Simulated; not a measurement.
# Y8Ru16Si16, a composed functional: a self-consistent calculation at fixed positions

Program: an electronic-structure code (development build), plane waves with its own PAW datasets. The cell is a slab in vacuum. It was generated, and needn't be a real material.

## Input

Lengths are in Å, energies in eV and positions fractional. Keys for the starting density, mixing and convergence are left out.

```yaml
crystal:
  lattice:
    - [7.991201, 0.0, 0.0]
    - [1.050959, 3.945611, 0.0]
    - [0.0, 0.0, 27.462927]
  atoms:
    - { symbol: "Y", position: [0.022938, 0.983962, 0.005745] }
    - { symbol: "Y", position: [0.447366, 0.765443, 0.09725] }
    - { symbol: "Y", position: [0.857702, 0.581243, 0.186394] }
    - { symbol: "Y", position: [0.283826, 0.365249, 0.275105] }
    - { symbol: "Y", position: [0.706484, 0.140508, 0.366925] }
    - { symbol: "Y", position: [0.126406, 0.941457, 0.455845] }
    - { symbol: "Y", position: [0.546278, 0.714489, 0.546229] }
    - { symbol: "Y", position: [0.976721, 0.482575, 0.637233] }
    - { symbol: Ru, position: [0.845006, 0.57411, 0.073046] }
    - { symbol: Ru, position: [0.262426, 0.368511, 0.162556] }
    - { symbol: Ru, position: [0.685302, 0.158532, 0.254872] }
    - { symbol: Ru, position: [0.10196, 0.93305, 0.34308] }
    - { symbol: Ru, position: [0.525233, 0.713662, 0.433438] }
    - { symbol: Ru, position: [0.952078, 0.504734, 0.524905] }
    - { symbol: Ru, position: [0.376674, 0.298422, 0.611] }
    - { symbol: Ru, position: [0.778318, 0.09558, 0.703521] }
    - { symbol: Ru, position: [0.629733, 0.175109, 0.029399] }
    - { symbol: Ru, position: [0.046098, 0.985896, 0.117237] }
    - { symbol: Ru, position: [0.475912, 0.766008, 0.207213] }
    - { symbol: Ru, position: [0.900209, 0.538937, 0.29454] }
    - { symbol: Ru, position: [0.320262, 0.333064, 0.389849] }
    - { symbol: Ru, position: [0.737529, 0.12822, 0.478888] }
    - { symbol: Ru, position: [0.155204, 0.909569, 0.567842] }
    - { symbol: Ru, position: [0.581983, 0.681702, 0.655748] }
    - { symbol: Si, position: [0.330696, 0.33748, 0.016799] }
    - { symbol: Si, position: [0.752356, 0.12725, 0.105905] }
    - { symbol: Si, position: [0.168761, 0.915745, 0.196997] }
    - { symbol: Si, position: [0.597487, 0.70639, 0.286885] }
    - { symbol: Si, position: [0.02089, 0.481942, 0.377144] }
    - { symbol: Si, position: [0.437577, 0.26763, 0.468166] }
    - { symbol: Si, position: [0.861865, 0.052705, 0.555395] }
    - { symbol: Si, position: [0.279459, 0.8343, 0.650351] }
    - { symbol: Si, position: [0.145446, 0.417949, 0.085368] }
    - { symbol: Si, position: [0.565228, 0.217939, 0.172707] }
    - { symbol: Si, position: [0.990206, 0.001647, 0.262604] }
    - { symbol: Si, position: [0.414472, 0.785852, 0.355888] }
    - { symbol: Si, position: [0.836834, 0.588794, 0.444513] }
    - { symbol: Si, position: [0.246214, 0.361169, 0.534068] }
    - { symbol: Si, position: [0.668293, 0.149491, 0.624285] }
    - { symbol: Si, position: [0.093587, 0.930579, 0.714023] }
kpoints:
  mp_grid: { grid: [3, 5, 1], shift: [0.0, 0.0, 0.0] }
magnetization:
  spin_polarized: false
scf:
  occupations: { method: cold, width: 0.0101 }
  lower_state_search: "off"
hamiltonian:
  pseudopotentials: { kind: paw }
  xc: { exchange: { slater: 0.9, b88: 0.1 }, correlation: pbe }
basis:
  ecutwfc: 420
```

## Result

- Free energy: -130998.0198 eV per cell, -3274.9505 eV per atom (its zero depends on the PAW datasets)
- Energy extrapolated to zero smearing: -130998.0194 eV per cell
- Valence electrons: 408
- k-points at the start of the run: 8
- Spin: not polarised

Electrons near each atom are the smooth valence density's integral over a sphere (radii in Å: Y 1.40, Ru 1.40, Si 1.40). The spheres may overlap, only waves up to 11 Å⁻¹ are summed, and the values aren't ionic charges.

| Atom | Electrons |
|---|---|
| Y 1 | 8.79 |
| Y 2 | 8.92 |
| Y 3 | 8.96 |
| Y 4 | 8.93 |
| Y 5 | 8.94 |
| Y 6 | 8.95 |
| Y 7 | 8.95 |
| Y 8 | 8.88 |
| Ru 9 | 15.40 |
| Ru 10 | 15.58 |
| Ru 11 | 15.56 |
| Ru 12 | 15.53 |
| Ru 13 | 15.58 |
| Ru 14 | 15.65 |
| Ru 15 | 15.52 |
| Ru 16 | 14.98 |
| Ru 17 | 15.12 |
| Ru 18 | 15.60 |
| Ru 19 | 15.55 |
| Ru 20 | 15.57 |
| Ru 21 | 15.58 |
| Ru 22 | 15.58 |
| Ru 23 | 15.58 |
| Ru 24 | 15.37 |
| Si 25 | 3.33 |
| Si 26 | 4.27 |
| Si 27 | 4.12 |
| Si 28 | 4.17 |
| Si 29 | 4.14 |
| Si 30 | 4.21 |
| Si 31 | 4.29 |
| Si 32 | 3.93 |
| Si 33 | 4.21 |
| Si 34 | 4.13 |
| Si 35 | 4.25 |
| Si 36 | 4.13 |
| Si 37 | 4.06 |
| Si 38 | 4.26 |
| Si 39 | 4.26 |
| Si 40 | 3.18 |

Long-wave Fourier components of the smooth valence density, as its integral over the cell times exp(-iG·r), in electrons:

| h k l | d, Å | Re | Im |
|---|---|---|---|
| 0 0 1 | 27.463 | -84.8 | -108 |
| 0 0 2 | 13.732 | 20.8 | -83.5 |
| 0 0 3 | 9.154 | 21.6 | -10.0 |
| 1 0 0 | 7.722 | 4.18 | 17.4 |
| 1 0 1 | 7.434 | -1.17 | 3.50 |
| 1 0 -1 | 7.434 | 16.7 | 11.0 |
| 0 0 4 | 6.866 | -11.6 | -7.67 |
| 1 0 2 | 6.731 | 10.3 | -2.82 |
| 1 0 -2 | 6.731 | 3.74 | -3.02 |
| 1 0 3 | 5.902 | 12.5 | 12.4 |
| 1 0 -3 | 5.902 | -13.7 | 19.0 |
| 0 0 5 | 5.493 | -4.00 | -26.1 |
| 1 0 4 | 5.131 | 2.39 | 10.1 |
| 1 0 -4 | 5.131 | 10.1 | 93.2 |

This state isn't known to be the ground state.
